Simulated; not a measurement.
# Ru2Sr4H12, PBE: a self-consistent calculation at fixed positions

Program: an electronic-structure code (development build), plane waves with its own PAW datasets. The cell is a slab in vacuum. It was generated, and needn't be a real material.

## Input

Lengths are in Å, energies in eV and positions fractional. Keys for the starting density, mixing and convergence are left out.

```yaml
crystal:
  lattice:
    - [7.520806, 0.0, 0.0]
    - [-0.073716, 5.298043, 0.0]
    - [0.0, 0.0, 21.27808818]
  atoms:
    - { symbol: Ru, position: [0.132159, 0.086388, 0.40818884] }
    - { symbol: Ru, position: [0.620641, 0.615731, 0.5533779] }
    - { symbol: Sr, position: [0.366933, 0.588245, 0.40748603] }
    - { symbol: Sr, position: [0.85596, 0.131134, 0.52535966] }
    - { symbol: Sr, position: [0.868274, 0.637798, 0.41063489] }
    - { symbol: Sr, position: [0.360749, 0.09894, 0.53409602] }
    - { symbol: H, position: [0.32572, 0.130996, 0.39947198] }
    - { symbol: H, position: [0.853199, 0.64754, 0.53475176] }
    - { symbol: H, position: [0.60885, 0.84551, 0.47147803] }
    - { symbol: H, position: [0.139156, 0.345582, 0.60000411] }
    - { symbol: H, position: [0.879939, 0.116027, 0.40933486] }
    - { symbol: H, position: [0.379417, 0.60031, 0.53688103] }
    - { symbol: H, position: [0.130142, 0.904437, 0.46583269] }
    - { symbol: H, position: [0.597061, 0.428976, 0.5881653] }
    - { symbol: H, position: [0.126239, 0.362904, 0.46136631] }
    - { symbol: H, position: [0.641555, 0.884159, 0.59371245] }
    - { symbol: H, position: [0.625354, 0.367618, 0.47361403] }
    - { symbol: H, position: [0.122133, 0.92642, 0.60052802] }
kpoints:
  mp_grid: { grid: [3, 4, 1], shift: [0.0, 0.5, 0.0] }
magnetization:
  spin_polarized: false
scf:
  occupations: { method: cold, width: 0.1478 }
  lower_state_search: "off"
hamiltonian:
  pseudopotentials: { kind: paw }
  xc: pbe
efield:
  axis: 3
  dipole_correction: true
basis:
  ecutwfc: 420
```

## Result

- Free energy: -26121.6111 eV per cell, -1451.2006 eV per atom (its zero depends on the PAW datasets)
- Energy extrapolated to zero smearing: -26121.6213 eV per cell
- Valence electrons: 84
- k-points at the start of the run: 6
- Spin: not polarised

Electrons near each atom are the smooth valence density's integral over a sphere (radii in Å: Ru 1.40, Sr 1.40, H 0.66). The spheres may overlap, only waves up to 11 Å⁻¹ are summed, and the values aren't ionic charges.

| Atom | Electrons |
|---|---|
| Ru 1 | 15.52 |
| Ru 2 | 15.62 |
| Sr 3 | 8.03 |
| Sr 4 | 8.05 |
| Sr 5 | 8.02 |
| Sr 6 | 8.04 |
| H 7 | 0.82 |
| H 8 | 0.65 |
| H 9 | 0.62 |
| H 10 | 0.50 |
| H 11 | 0.65 |
| H 12 | 0.63 |
| H 13 | 0.75 |
| H 14 | 1.14 |
| H 15 | 0.64 |
| H 16 | 0.69 |
| H 17 | 0.62 |
| H 18 | 0.52 |

Long-wave Fourier components of the smooth valence density, as its integral over the cell times exp(-iG·r), in electrons:

| h k l | d, Å | Re | Im |
|---|---|---|---|
| 0 0 1 | 21.278 | -74.6 | -9.46 |
| 0 0 2 | 10.639 | 50.4 | 13.2 |
| 1 0 0 | 7.520 | -0.71 | -1.14 |
| 0 0 3 | 7.093 | -20.6 | -9.01 |
| 1 0 1 | 7.090 | -7.42 | -9.75 |
| 1 0 -1 | 7.090 | 10.9 | 8.93 |
| 1 0 2 | 6.141 | 11.2 | 20.2 |
| 1 0 -2 | 6.141 | -19.7 | -11.8 |
| 0 0 4 | 5.319 | -5.12 | -1.57 |
| 0 1 0 | 5.298 | 1.95 | 1.56 |
| 1 0 3 | 5.160 | -10.4 | -26.5 |
| 1 0 -3 | 5.160 | 23.8 | 10.3 |
| 0 1 1 | 5.141 | -2.88 | -3.90 |
| 0 1 -1 | 5.141 | -0.78 | 1.75 |

This state isn't known to be the ground state.
